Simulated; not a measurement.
# Cl, PBE: a self-consistent calculation at fixed positions

Program: an electronic-structure code (development build), plane waves with its own PAW datasets. The system is an isolated atom, molecule or cluster in a periodic box.

## Input

Lengths are in Å, energies in eV and positions fractional. Keys for the starting density, mixing and convergence are left out.

```yaml
crystal:
  lattice:
    - [6.280594, 0.0, 0.0]
    - [0.0, 9.457303, 0.0]
    - [0.0, 0.0, 6.910728]
  atoms:
    - { symbol: Cl, position: [0.248412, 0.868198, 0.189579] }
kpoints:
  mp_grid: { grid: [1, 1, 1], shift: [0.0, 0.0, 0.0] }
magnetization:
  spin_polarized: false
scf:
  occupations: { method: fermi_dirac }
  lower_state_search: "off"
hamiltonian:
  pseudopotentials: { kind: paw }
  xc: pbe
basis:
  ecutwfc: 420
```

## Result

- Free energy: -1077.9442 eV per cell, -1077.9442 eV per atom (its zero depends on the PAW datasets)
- Energy extrapolated to zero smearing: -1077.8090 eV per cell
- Valence electrons: 7
- k-points at the start of the run: 1
- Spin: not polarised

Electrons near each atom are the smooth valence density's integral over a sphere (radii in Å: Cl 1.28). The spheres may overlap, only waves up to 11 Å⁻¹ are summed, and the values aren't ionic charges.

| Atom | Electrons |
|---|---|
| Cl 1 | 5.82 |

Long-wave Fourier components of the smooth valence density, as its integral over the cell times exp(-iG·r), in electrons:

| h k l | d, Å | Re | Im |
|---|---|---|---|
| 0 1 0 | 9.457 | 4.39 | 4.78 |
| 0 0 1 | 6.911 | 2.25 | -5.64 |
| 1 0 0 | 6.281 | 0.06 | -5.90 |
| 0 1 1 | 5.580 | 5.27 | -2.00 |
| 0 1 -1 | 5.580 | -2.45 | 5.08 |
| 1 1 0 | 5.232 | 4.07 | -3.67 |
| 1 -1 0 | 5.232 | -4.00 | -3.75 |
| 0 2 0 | 4.729 | -0.44 | 5.17 |
| 1 0 1 | 4.648 | -4.76 | -1.95 |
| 1 0 -1 | 4.648 | 4.79 | -1.86 |
| 1 1 1 | 4.171 | -1.65 | -4.49 |
| 1 1 -1 | 4.171 | 4.29 | 2.12 |
| 1 -1 1 | 4.171 | -4.33 | 2.03 |
| 1 -1 -1 | 4.171 | 1.74 | -4.45 |

This state isn't known to be the ground state.
